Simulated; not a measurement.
# TeCe2O2, PBE: a self-consistent calculation at fixed positions

Program: an electronic-structure code (development build), plane waves with its own PAW datasets. The cell is disordered. It was generated, and needn't be a real material.

## Input

Lengths are in Å, energies in eV and positions fractional. Keys for the starting density, mixing and convergence are left out.

```yaml
crystal:
  lattice:
    - [4.329701, -0.708227, 1.135919]
    - [-0.699762, 5.20795, 0.361641]
    - [-0.627254, -0.469245, 5.309482]
  atoms:
    - { symbol: Te, position: [0.145721, 0.336386, 0.840868] }
    - { symbol: Ce, position: [0.504671, 0.950032, 0.095464] }
    - { symbol: Ce, position: [0.89661, 0.759461, 0.573441] }
    - { symbol: O, position: [0.668445, 0.48034, 0.021106] }
    - { symbol: O, position: [0.854043, 0.298809, 0.362522] }
kpoints:
  mp_grid: { grid: [4, 4, 4], shift: [0.0, 0.0, 0.5] }
magnetization:
  spin_polarized: false
scf:
  occupations: { method: fermi_dirac }
  lower_state_search: "off"
hamiltonian:
  pseudopotentials: { kind: paw }
  xc: pbe
basis:
  ecutwfc: 420
```

## Result

- Free energy: -21265.4491 eV per cell, -4253.0898 eV per atom (its zero depends on the PAW datasets)
- Energy extrapolated to zero smearing: -21265.1916 eV per cell
- Valence electrons: 52
- k-points at the start of the run: 32
- Spin: not polarised

Electrons near each atom are the smooth valence density's integral over a sphere (radii in Å: Te 1.40, Ce 1.40, O 0.95). The spheres may overlap, only waves up to 11 Å⁻¹ are summed, and the values aren't ionic charges.

| Atom | Electrons |
|---|---|
| Te 1 | 14.02 |
| Ce 2 | 9.29 |
| Ce 3 | 9.28 |
| O 4 | 5.44 |
| O 5 | 5.40 |

Long-wave Fourier components of the smooth valence density, as the integral over the cell of the density times exp(-iG·r), in electrons:

| h k l | d, Å | Re | Im |
|---|---|---|---|
| 0 0 1 | 5.302 | 8.34 | 5.16 |
| 0 1 0 | 5.076 | -5.51 | -6.42 |
| 1 0 0 | 4.318 | 6.48 | 3.83 |
| 1 -1 0 | 3.832 | -0.65 | 4.89 |
| 0 1 1 | 3.739 | 0.04 | -12.6 |
| 1 0 1 | 3.635 | -0.73 | 3.11 |
| 0 1 -1 | 3.598 | -4.97 | -0.41 |
| 1 -1 1 | 3.279 | -4.87 | 15.3 |
| 1 0 -1 | 3.120 | -16.9 | -12.6 |
| 1 -1 -1 | 2.958 | 4.53 | -5.55 |
| 1 1 0 | 2.926 | -10.6 | -5.70 |
| 1 1 1 | 2.712 | -9.11 | -13.6 |
| 0 0 2 | 2.651 | 3.34 | 4.24 |
| 0 2 0 | 2.538 | -3.71 | 12.6 |

This state isn't known to be the ground state. Spin polarisation was switched off, and a magnetic state may lie much lower.
